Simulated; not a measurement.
# GdONi5I5, PBE: a self-consistent calculation at fixed positions

Program: an electronic-structure code (development build), plane waves with its own PAW datasets. The cell is a stack of two films. It was generated, and needn't be a real material.

## Input

Lengths are in Å, energies in eV and positions fractional. Keys for the starting density, mixing and convergence are left out.

```yaml
crystal:
  lattice:
    - [3.94209, -0.024466, -0.01545]
    - [1.992233, -3.447969, -0.000362]
    - [-0.084349, -0.046417, 21.47278]
  atoms:
    - { symbol: Gd, position: [0.328943, 0.393939, 0.051954] }
    - { symbol: O, position: [0.585037, 0.7504, 0.068652] }
    - { symbol: Ni, position: [0.284871, 0.739443, 0.198726] }
    - { symbol: Ni, position: [0.555535, 0.141987, 0.358294] }
    - { symbol: Ni, position: [0.940413, 0.379988, 0.534617] }
    - { symbol: Ni, position: [0.245574, 0.786267, 0.705849] }
    - { symbol: Ni, position: [0.556061, 0.111681, 0.861432] }
    - { symbol: I, position: [0.939558, 0.398726, 0.277604] }
    - { symbol: I, position: [0.202777, 0.83118, 0.447762] }
    - { symbol: I, position: [0.49873, 0.146054, 0.624841] }
    - { symbol: I, position: [0.860909, 0.536084, 0.773895] }
    - { symbol: I, position: [0.241772, 0.807031, 0.942979] }
kpoints:
  mp_grid: { grid: [5, 5, 1], shift: [0.0, 0.0, 0.0] }
magnetization:
  spin_polarized: false
scf:
  occupations: { method: fermi_dirac }
  lower_state_search: "off"
hamiltonian:
  pseudopotentials: { kind: paw }
  xc: pbe
basis:
  ecutwfc: 420
```

## Result

- Free energy: -76653.3732 eV per cell, -6387.7811 eV per atom (its zero depends on the PAW datasets)
- Energy extrapolated to zero smearing: -76652.7481 eV per cell
- Valence electrons: 199
- k-points at the start of the run: 13
- Spin: not polarised

Electrons near each atom are the smooth valence density's integral over a sphere (radii in Å: Gd 1.40, O 0.95, Ni 1.38, I 1.40). The spheres may overlap, only waves up to 11 Å⁻¹ are summed, and the values aren't ionic charges.

| Atom | Electrons |
|---|---|
| Gd 1 | 15.99 |
| O 2 | 5.62 |
| Ni 3 | 17.04 |
| Ni 4 | 17.13 |
| Ni 5 | 17.11 |
| Ni 6 | 17.36 |
| Ni 7 | 17.13 |
| I 8 | 15.03 |
| I 9 | 15.05 |
| I 10 | 15.05 |
| I 11 | 15.12 |
| I 12 | 15.18 |

Long-wave Fourier components of the smooth valence density, as its integral over the cell times exp(-iG·r), in electrons:

| h k l | d, Å | Re | Im |
|---|---|---|---|
| 0 0 1 | 21.472 | -6.64 | 8.08 |
| 0 0 2 | 10.736 | -7.91 | 7.07 |
| 0 0 3 | 7.157 | 6.54 | 1.68 |
| 0 0 4 | 5.368 | 8.96 | -3.35 |
| 0 0 5 | 4.294 | -5.95 | -8.35 |
| 0 0 6 | 3.579 | -6.44 | -29.9 |
| 1 1 0 | 3.438 | 5.88 | 2.22 |
| 0 1 0 | 3.436 | -0.99 | 3.08 |
| 1 0 0 | 3.401 | -15.9 | -30.3 |
| 1 1 -1 | 3.397 | 7.07 | 21.7 |
| 0 1 1 | 3.395 | -7.45 | 26.0 |
| 1 1 1 | 3.392 | 2.98 | 3.78 |
| 0 1 -1 | 3.390 | -1.71 | 8.90 |
| 1 0 -1 | 3.364 | -12.1 | -10.8 |

This state isn't known to be the ground state.
